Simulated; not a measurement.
# AuOMn3, r2SCAN: a self-consistent calculation at fixed positions

Program: an electronic-structure code (development build), plane waves with its own PAW datasets. The cell is a known structure type with other elements put in, then strained and with its atoms displaced. It was generated, and needn't be a real material.

## Input

Lengths are in Å, energies in eV and positions fractional. Keys for the starting density, mixing and convergence are left out.

```yaml
crystal:
  lattice:
    - [4.069372, 0.020508, 0.0534]
    - [0.020508, 3.902226, 0.01978]
    - [0.0534, 0.01978, 3.928272]
  atoms:
    - { symbol: Au, position: [0.990168, 0.997341, 0.997043] }
    - { symbol: O, position: [0.510082, 0.520764, 0.495363] }
    - { symbol: Mn, position: [0.988484, 0.491945, 0.49718] }
    - { symbol: Mn, position: [0.50325, 0.002644, 0.497933] }
    - { symbol: Mn, position: [0.499406, 0.506605, 0.996876] }
kpoints:
  mp_grid: { grid: [5, 5, 5], shift: [0.5, 0.0, 0.0] }
magnetization:
  spin_polarized: false
scf:
  occupations: { method: cold, width: 0.1144 }
  lower_state_search: "off"
hamiltonian:
  pseudopotentials: { kind: paw }
  xc: r2scan
basis:
  ecutwfc: 500
```

## Result

- Free energy: -25440.0895 eV per cell, -5088.0179 eV per atom (its zero depends on the PAW datasets)
- Energy extrapolated to zero smearing: -25440.0896 eV per cell
- Valence electrons: 70
- k-points at the start of the run: 63
- Spin: not polarised

Electrons near each atom are the smooth valence density's integral over a sphere (radii in Å: Au 1.40, O 0.95, Mn 1.40). The spheres may overlap, only waves up to 11 Å⁻¹ are summed, and the values aren't ionic charges.

| Atom | Electrons |
|---|---|
| Au 1 | 18.01 |
| O 2 | 5.86 |
| Mn 3 | 14.65 |
| Mn 4 | 14.84 |
| Mn 5 | 14.77 |

Long-wave Fourier components of the smooth valence density, as its integral over the cell times exp(-iG·r), in electrons:

| h k l | d, Å | Re | Im |
|---|---|---|---|
| 1 0 0 | 4.068 | -2.59 | 2.30 |
| 0 0 1 | 3.927 | -2.57 | -0.01 |
| 0 1 0 | 3.902 | -2.51 | 0.57 |
| 1 0 1 | 2.864 | 5.26 | -0.48 |
| 1 1 0 | 2.830 | 5.14 | -1.20 |
| 1 -1 0 | 2.802 | 5.07 | 1.04 |
| 1 0 -1 | 2.788 | 5.05 | -0.65 |
| 0 1 1 | 2.782 | 5.00 | 0.89 |
| 0 1 -1 | 2.754 | 4.94 | 0.54 |
| 1 1 1 | 2.325 | 31.0 | 2.31 |
| 1 -1 1 | 2.293 | 30.6 | 1.17 |
| 1 -1 -1 | 2.269 | 30.3 | 0.20 |
| 1 1 -1 | 2.269 | 30.3 | 1.30 |
| 2 0 0 | 2.034 | 33.0 | 1.37 |

This state isn't known to be the ground state.
